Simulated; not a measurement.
# Ni4H2Ge2YbCo2, PBE: a self-consistent calculation at fixed positions

Program: an electronic-structure code (development build), plane waves with its own PAW datasets. The cell is a stack of two films. It was generated, and needn't be a real material.

## Input

Lengths are in Å, energies in eV and positions fractional. Keys for the starting density, mixing and convergence are left out.

```yaml
crystal:
  lattice:
    - [5.210458, -0.004154, -0.014336]
    - [-1.019379, -3.051725, -0.000808]
    - [-0.023537, 0.010122, 8.401671]
  atoms:
    - { symbol: Ni, position: [0.298085, 0.272792, 0.041691] }
    - { symbol: Ni, position: [0.476833, 0.871131, 0.23706] }
    - { symbol: Ni, position: [0.798965, 0.534247, 0.100691] }
    - { symbol: Ni, position: [0.002346, 0.124503, 0.283556] }
    - { symbol: H, position: [0.529362, 0.849963, 0.090741] }
    - { symbol: H, position: [0.73038, 0.494791, 0.255092] }
    - { symbol: Ge, position: [0.110824, 0.447921, 0.678737] }
    - { symbol: Ge, position: [0.688807, 0.21531, 0.807424] }
    - { symbol: Yb, position: [0.710521, 0.774927, 0.49054] }
    - { symbol: Co, position: [0.409157, 0.549391, 0.860529] }
    - { symbol: Co, position: [0.307458, 0.006429, 0.626652] }
kpoints:
  mp_grid: { grid: [4, 6, 2], shift: [0.0, 0.5, 0.5] }
magnetization:
  spin_polarized: false
scf:
  occupations: { method: fermi_dirac }
  lower_state_search: "off"
hamiltonian:
  pseudopotentials: { kind: paw }
  xc: pbe
basis:
  ecutwfc: 420
```

## Result

- Free energy: -56018.7155 eV per cell, -5092.6105 eV per atom (its zero depends on the PAW datasets)
- Energy extrapolated to zero smearing: -56018.5237 eV per cell
- Valence electrons: 160
- k-points at the start of the run: 24
- Spin: not polarised

Electrons near each atom are the smooth valence density's integral over a sphere (radii in Å: Ni 1.38, H 0.66, Ge 1.40, Yb 1.40, Co 1.39). The spheres may overlap, only waves up to 11 Å⁻¹ are summed, and the values aren't ionic charges.

| Atom | Electrons |
|---|---|
| Ni 1 | 18.69 |
| Ni 2 | 18.08 |
| Ni 3 | 17.95 |
| Ni 4 | 17.60 |
| H 5 | 0.88 |
| H 6 | 0.81 |
| Ge 7 | 14.73 |
| Ge 8 | 13.53 |
| Yb 9 | 22.37 |
| Co 10 | 18.56 |
| Co 11 | 17.91 |

Long-wave Fourier components of the smooth valence density, as its integral over the cell times exp(-iG·r), in electrons:

| h k l | d, Å | Re | Im |
|---|---|---|---|
| 0 0 1 | 8.402 | 4.59 | -3.22 |
| 1 0 0 | 4.943 | -19.0 | -0.75 |
| 1 0 -1 | 4.272 | -27.6 | 0.09 |
| 1 0 1 | 4.249 | 6.35 | -19.6 |
| 0 0 2 | 4.201 | -11.2 | -18.7 |
| 1 0 -2 | 3.211 | 6.93 | 17.5 |
| 1 0 2 | 3.192 | -18.2 | 0.44 |
| 1 -1 0 | 3.066 | 15.8 | 13.1 |
| 0 1 0 | 3.053 | -0.31 | -2.67 |
| 1 -1 -1 | 2.882 | -3.69 | 2.75 |
| 1 -1 1 | 2.879 | 4.73 | -21.8 |
| 0 1 -1 | 2.871 | -36.0 | -5.98 |
| 0 1 1 | 2.867 | -18.6 | -38.5 |
| 0 0 3 | 2.800 | -6.79 | 6.68 |

This state isn't known to be the ground state.
